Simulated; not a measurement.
# ZrF6Re2, revPBE: a self-consistent calculation at fixed positions

Program: an electronic-structure code (development build), plane waves with its own PAW datasets. The cell is a known structure type with other elements put in, then strained and with its atoms displaced. It was generated, and needn't be a real material.

## Input

Lengths are in Å, energies in eV and positions fractional. Keys for the starting density, mixing and convergence are left out.

```yaml
crystal:
  lattice:
    - [2.466221, 4.37472, 0.124377]
    - [-2.475723, 4.380205, 0.001371]
    - [0.115207, 0.067998, 4.661802]
  atoms:
    - { symbol: Zr, position: [0.069909, 0.964584, 0.015979] }
    - { symbol: F, position: [0.675416, 0.330505, 0.274171] }
    - { symbol: F, position: [0.015389, 0.650896, 0.248038] }
    - { symbol: F, position: [0.399785, 0.932125, 0.242347] }
    - { symbol: F, position: [0.966587, 0.35873, 0.721215] }
    - { symbol: F, position: [0.360185, 0.653501, 0.772302] }
    - { symbol: F, position: [0.655573, 0.998803, 0.725777] }
    - { symbol: Re, position: [0.377718, 0.330894, 0.468853] }
    - { symbol: Re, position: [0.681556, 0.644497, 0.492732] }
kpoints:
  mp_grid: { grid: [4, 4, 4], shift: [0.0, 0.0, 0.0] }
magnetization:
  spin_polarized: false
scf:
  occupations: { method: fermi_dirac, width: 0.0148 }
  lower_state_search: "off"
hamiltonian:
  pseudopotentials: { kind: paw }
  xc: revpbe
basis:
  ecutwfc: 420
```

## Result

- Free energy: -30787.0986 eV per cell, -3420.7887 eV per atom (its zero depends on the PAW datasets)
- Energy extrapolated to zero smearing: -30787.0960 eV per cell
- Valence electrons: 84
- k-points at the start of the run: 36
- Spin: not polarised

Electrons near each atom are the smooth valence density's integral over a sphere (radii in Å: Zr 1.40, F 0.96, Re 1.40). The spheres may overlap, only waves up to 11 Å⁻¹ are summed, and the values aren't ionic charges.

| Atom | Electrons |
|---|---|
| Zr 1 | 10.83 |
| F 2 | 7.11 |
| F 3 | 6.88 |
| F 4 | 6.93 |
| F 5 | 6.90 |
| F 6 | 6.94 |
| F 7 | 6.82 |
| Re 8 | 14.76 |
| Re 9 | 15.09 |

Long-wave Fourier components of the smooth valence density, as its integral over the cell times exp(-iG·r), in electrons:

| h k l | d, Å | Re | Im |
|---|---|---|---|
| 0 0 1 | 4.656 | -16.0 | -3.80 |
| 1 1 0 | 4.376 | -0.10 | -2.06 |
| 0 1 0 | 4.306 | -6.35 | 3.32 |
| 1 0 0 | 4.294 | -8.11 | 1.71 |
| 1 0 1 | 3.251 | 13.6 | -6.16 |
| 1 1 1 | 3.236 | 15.1 | -1.97 |
| 0 1 -1 | 3.208 | 15.3 | 4.09 |
| 1 1 -1 | 3.143 | 11.2 | -1.81 |
| 0 1 1 | 3.117 | 16.1 | 4.40 |
| 1 0 -1 | 3.070 | 15.8 | -7.89 |
| 1 2 0 | 2.515 | 5.96 | -1.05 |
| 2 1 0 | 2.508 | 5.28 | -5.89 |
| 1 -1 0 | 2.469 | -1.88 | -3.23 |
| 0 0 2 | 2.328 | -10.7 | 1.11 |

This state isn't known to be the ground state.
